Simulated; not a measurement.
# B23Mg8, r2SCAN: a self-consistent calculation at fixed positions

Program: an electronic-structure code (development build), plane waves with its own PAW datasets. The cell is a crystal's, with a point defect. It was generated, and needn't be a real material.

## Input

Lengths are in Å, energies in eV and positions fractional. Keys for the starting density, mixing and convergence are left out.

```yaml
crystal:
  lattice:
    - [7.028587, 0.005762, -0.005673]
    - [0.005762, 7.032999, -0.003532]
    - [-0.005673, -0.003532, 7.051749]
  atoms:
    - { symbol: B, position: [0.018351, 0.264586, 0.295103] }
    - { symbol: B, position: [0.040162, 0.269774, 0.723443] }
    - { symbol: B, position: [0.01798, 0.755848, 0.212237] }
    - { symbol: B, position: [0.012262, 0.729497, 0.739716] }
    - { symbol: B, position: [0.523212, 0.245539, 0.265273] }
    - { symbol: B, position: [0.537599, 0.205468, 0.744918] }
    - { symbol: B, position: [0.480463, 0.750646, 0.189525] }
    - { symbol: B, position: [0.506297, 0.737573, 0.80117] }
    - { symbol: B, position: [0.211922, 0.028382, 0.256344] }
    - { symbol: B, position: [0.219437, 0.016383, 0.722477] }
    - { symbol: B, position: [0.280702, 0.49079, 0.28376] }
    - { symbol: B, position: [0.287553, 0.493582, 0.807472] }
    - { symbol: B, position: [0.766107, 0.981253, 0.237084] }
    - { symbol: B, position: [0.722977, 0.97801, 0.699242] }
    - { symbol: B, position: [0.790138, 0.49119, 0.287356] }
    - { symbol: B, position: [0.771852, 0.482923, 0.755401] }
    - { symbol: B, position: [0.252252, 0.229088, 0.994984] }
    - { symbol: B, position: [0.260409, 0.243615, 0.514196] }
    - { symbol: B, position: [0.298349, 0.737604, 0.987599] }
    - { symbol: B, position: [0.711305, 0.222528, 0.991519] }
    - { symbol: B, position: [0.763526, 0.225522, 0.512785] }
    - { symbol: B, position: [0.745059, 0.736212, 0.006103] }
    - { symbol: B, position: [0.743633, 0.775258, 0.456186] }
    - { symbol: Mg, position: [0.015057, 0.01811, 0.006268] }
    - { symbol: Mg, position: [0.99824, 0.069984, 0.51512] }
    - { symbol: Mg, position: [0.994768, 0.517012, 0.991599] }
    - { symbol: Mg, position: [0.99495, 0.520086, 0.451456] }
    - { symbol: Mg, position: [0.489537, 0.026011, 0.004976] }
    - { symbol: Mg, position: [0.487891, 0.966018, 0.51371] }
    - { symbol: Mg, position: [0.483419, 0.506673, 0.98085] }
    - { symbol: Mg, position: [0.534028, 0.507659, 0.447112] }
kpoints:
  mp_grid: { grid: [3, 3, 3], shift: [0.0, 0.0, 0.5] }
magnetization:
  spin_polarized: false
scf:
  occupations: { method: fermi_dirac }
  lower_state_search: "off"
hamiltonian:
  pseudopotentials: { kind: paw }
  xc: r2scan
basis:
  ecutwfc: 500
```

## Result

- Free energy: -18960.1908 eV per cell, -611.6191 eV per atom (its zero depends on the PAW datasets)
- Energy extrapolated to zero smearing: -18960.0335 eV per cell
- Valence electrons: 149
- k-points at the start of the run: 14
- Spin: not polarised

Electrons near each atom are the smooth valence density's integral over a sphere (radii in Å: B 1.15, Mg 1.40). The spheres may overlap, only waves up to 11 Å⁻¹ are summed, and the values aren't ionic charges.

| Atom | Electrons |
|---|---|
| B 1 | 2.54 |
| B 2 | 2.48 |
| B 3 | 2.36 |
| B 4 | 2.22 |
| B 5 | 2.34 |
| B 6 | 2.44 |
| B 7 | 2.51 |
| B 8 | 2.52 |
| B 9 | 2.39 |
| B 10 | 2.44 |
| B 11 | 2.38 |
| B 12 | 2.52 |
| B 13 | 2.33 |
| B 14 | 2.47 |
| B 15 | 2.56 |
| B 16 | 2.27 |
| B 17 | 2.41 |
| B 18 | 2.41 |
| B 19 | 2.67 |
| B 20 | 2.40 |
| B 21 | 2.47 |
| B 22 | 2.35 |
| B 23 | 2.41 |
| Mg 24 | 9.31 |
| Mg 25 | 10.02 |
| Mg 26 | 9.32 |
| Mg 27 | 9.70 |
| Mg 28 | 9.61 |
| Mg 29 | 9.34 |
| Mg 30 | 9.96 |
| Mg 31 | 9.44 |

Long-wave Fourier components of the smooth valence density, as its integral over the cell times exp(-iG·r), in electrons:

| h k l | d, Å | Re | Im |
|---|---|---|---|
| 0 0 1 | 7.052 | 3.04 | -3.12 |
| 0 1 0 | 7.033 | -0.17 | -4.68 |
| 1 0 0 | 7.029 | -0.48 | 1.53 |
| 0 1 -1 | 4.982 | -2.50 | 0.17 |
| 1 0 -1 | 4.982 | -4.80 | -4.90 |
| 0 1 1 | 4.977 | 0.14 | 9.45 |
| 1 1 0 | 4.976 | -3.81 | -6.83 |
| 1 0 1 | 4.974 | -2.39 | -7.77 |
| 1 -1 0 | 4.967 | 1.85 | 1.99 |
| 1 1 -1 | 4.069 | 2.68 | 6.95 |
| 1 1 1 | 4.062 | 3.02 | 6.75 |
| 1 -1 -1 | 4.062 | 0.72 | -2.07 |
| 1 -1 1 | 4.060 | -2.10 | -4.51 |
| 0 0 2 | 3.526 | 44.8 | 9.10 |

This state isn't known to be the ground state.
